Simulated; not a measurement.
# Mn2W2O8, PBE +U: a self-consistent calculation at fixed positions

Program: an electronic-structure code (development build), plane waves with its own PAW datasets. The cell is a known structure type with other elements put in, at an estimated volume. It was generated, and needn't be a real material.

## Input

Lengths are in Å, energies in eV and positions fractional. Keys for the starting density, mixing and convergence are left out.

```yaml
crystal:
  lattice:
    - [4.69666135, 0.0, 0.0]
    - [0.7315805, 5.78293182, 0.0]
    - [-0.20749143, -0.1134964, 4.86813077]
  atoms:
    - { symbol: Mn, position: [0.4962, 0.6621, 0.2362], spin: 4.5 }
    - { symbol: Mn, position: [0.5038, 0.3379, 0.7638], spin: -4.5 }
    - { symbol: W, position: [0.0166, 0.1745, 0.267], spin: 1.0 }
    - { symbol: W, position: [0.9834, 0.8255, 0.733], spin: -1.0 }
    - { symbol: O, position: [0.2481, 0.3556, 0.4171] }
    - { symbol: O, position: [0.7519, 0.6444, 0.5829] }
    - { symbol: O, position: [0.2243, 0.8769, 0.4324] }
    - { symbol: O, position: [0.7757, 0.1231, 0.5676] }
    - { symbol: O, position: [0.7293, 0.3859, 0.0956] }
    - { symbol: O, position: [0.2707, 0.6141, 0.9044] }
    - { symbol: O, position: [0.7845, 0.9036, 0.0512] }
    - { symbol: O, position: [0.2155, 0.0964, 0.9488] }
kpoints:
  mp_grid: { grid: [4, 3, 4], shift: [0.0, 0.0, 0.5] }
magnetization:
  spin_polarized: true
scf:
  occupations: { method: fermi_dirac }
hamiltonian:
  pseudopotentials: { kind: paw }
  xc: pbe
  hubbard:
    projectors: all-electron-ortho-atomic
    sites:
      - { species: Mn, l: d, u: 6.01, j: 0.67 }
      - { species: W, l: d, u: 3.66, j: 0.47 }
basis:
  ecutwfc: 420
```

## Result

- Free energy: -33099.4293 eV per cell, -2758.2858 eV per atom (its zero depends on the PAW datasets)
- Energy extrapolated to zero smearing: -33099.4292 eV per cell
- Valence electrons: 106
- k-points at the start of the run: 24
- Spin: collinear
- Total spin moment of the cell: about 0.0 μB

Electrons near each atom are the smooth valence density's integral over a sphere (radii in Å: Mn 1.40, W 1.40, O 0.95). The spheres may overlap, only waves up to 11 Å⁻¹ are summed, and the values aren't ionic charges. The spin moments are the program's own, from other spheres that don't overlap.

| Atom | Electrons | Spin moment, μB |
|---|---|---|
| Mn 1 | 14.75 | 3.90 |
| Mn 2 | 14.75 | -3.90 |
| W 3 | 13.63 | -0.03 |
| W 4 | 13.63 | 0.03 |
| O 5 | 5.87 | 0.01 |
| O 6 | 5.87 | -0.01 |
| O 7 | 5.86 | 0.00 |
| O 8 | 5.86 | 0.00 |
| O 9 | 5.86 | 0.00 |
| O 10 | 5.86 | 0.00 |
| O 11 | 5.78 | 0.00 |
| O 12 | 5.78 | 0.00 |

Long-wave Fourier components of the smooth valence density, as its integral over the cell times exp(-iG·r), in electrons:

| h k l | d, Å | Re | Im |
|---|---|---|---|
| 0 1 0 | 5.781 | -1.71 | 0.00 |
| 0 0 1 | 4.868 | 0.06 | 0.00 |
| 1 0 0 | 4.656 | -2.05 | 0.00 |
| 1 1 0 | 3.869 | 23.0 | 0.00 |
| 0 1 -1 | 3.767 | -2.62 | 0.00 |
| 0 1 1 | 3.682 | -0.34 | 0.00 |
| 1 0 -1 | 3.433 | -1.67 | 0.00 |
| 1 -1 0 | 3.424 | 23.6 | 0.00 |
| 1 0 1 | 3.300 | -6.54 | 0.00 |
| 1 1 -1 | 3.103 | 33.8 | 0.00 |
| 1 1 1 | 2.960 | -27.9 | 0.00 |
| 0 2 0 | 2.891 | -14.7 | 0.00 |
| 1 -1 -1 | 2.821 | -24.8 | 0.00 |
| 1 -1 1 | 2.781 | 26.1 | 0.00 |

This state isn't known to be the ground state.
